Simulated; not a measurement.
# Sb2Pd2, a composed functional: a self-consistent calculation at fixed positions

Program: an electronic-structure code (development build), plane waves with its own PAW datasets. The cell matches entry 1538673 of the Crystallography Open Database, at 1.040 times its volume per atom.

## Input

Lengths are in Å, energies in eV and positions fractional. Keys for the starting density, mixing and convergence are left out.

```yaml
crystal:
  lattice:
    - [4.12962035, 0.0, 0.0]
    - [-2.06481018, 3.57635276, 0.0]
    - [0.0, 0.0, 5.66552337]
  atoms:
    - { symbol: Sb, position: [0.3333, 0.6667, 0.25] }
    - { symbol: Sb, position: [0.6666, 0.3333, 0.75] }
    - { symbol: Pd, position: [0.0, 0.0, 0.0] }
    - { symbol: Pd, position: [0.0, 0.0, 0.5] }
kpoints:
  mp_grid: { grid: [5, 5, 3], shift: [0.0, 0.0, 0.0] }
magnetization:
  spin_polarized: false
scf:
  occupations: { method: fermi_dirac }
  lower_state_search: "off"
hamiltonian:
  pseudopotentials: { kind: paw }
  xc:
    exchange: { pbe: { weight: 1.0, kappa: 1.081, mu: 0.2727 } }
    correlation: pbesol
basis:
  ecutwfc: 420
```

## Result

- Free energy: -27146.4803 eV per cell, -6786.6201 eV per atom (its zero depends on the PAW datasets)
- Energy extrapolated to zero smearing: -27146.4413 eV per cell
- Valence electrons: 66
- k-points at the start of the run: 18
- Spin: not polarised

Electrons near each atom are the smooth valence density's integral over a sphere (radii in Å: Sb 1.40, Pd 1.40). The spheres may overlap, only waves up to 11 Å⁻¹ are summed, and the values aren't ionic charges.

| Atom | Electrons |
|---|---|
| Sb 1 | 13.11 |
| Sb 2 | 13.11 |
| Pd 3 | 17.42 |
| Pd 4 | 17.42 |

Long-wave Fourier components of the smooth valence density, as its integral over the cell times exp(-iG·r), in electrons:

| h k l | d, Å | Re | Im |
|---|---|---|---|
| 1 0 0 | 3.576 | 16.2 | 0.00 |
| 1 -1 0 | 3.576 | 16.2 | 0.00 |
| 0 1 0 | 3.576 | 16.2 | 0.00 |
| 1 0 1 | 3.024 | -15.4 | 0.00 |
| 1 0 -1 | 3.024 | 15.4 | 0.00 |
| 1 -1 1 | 3.024 | 15.4 | 0.00 |
| 1 -1 -1 | 3.024 | -15.4 | 0.00 |
| 0 1 1 | 3.024 | 15.4 | 0.00 |
| 0 1 -1 | 3.024 | -15.4 | 0.00 |
| 0 0 2 | 2.833 | 5.42 | 0.00 |
| 1 0 2 | 2.221 | 23.7 | 0.00 |
| 1 0 -2 | 2.221 | 23.7 | 0.00 |
| 1 -1 2 | 2.221 | 23.7 | 0.00 |
| 1 -1 -2 | 2.221 | 23.7 | 0.00 |

This state isn't known to be the ground state.
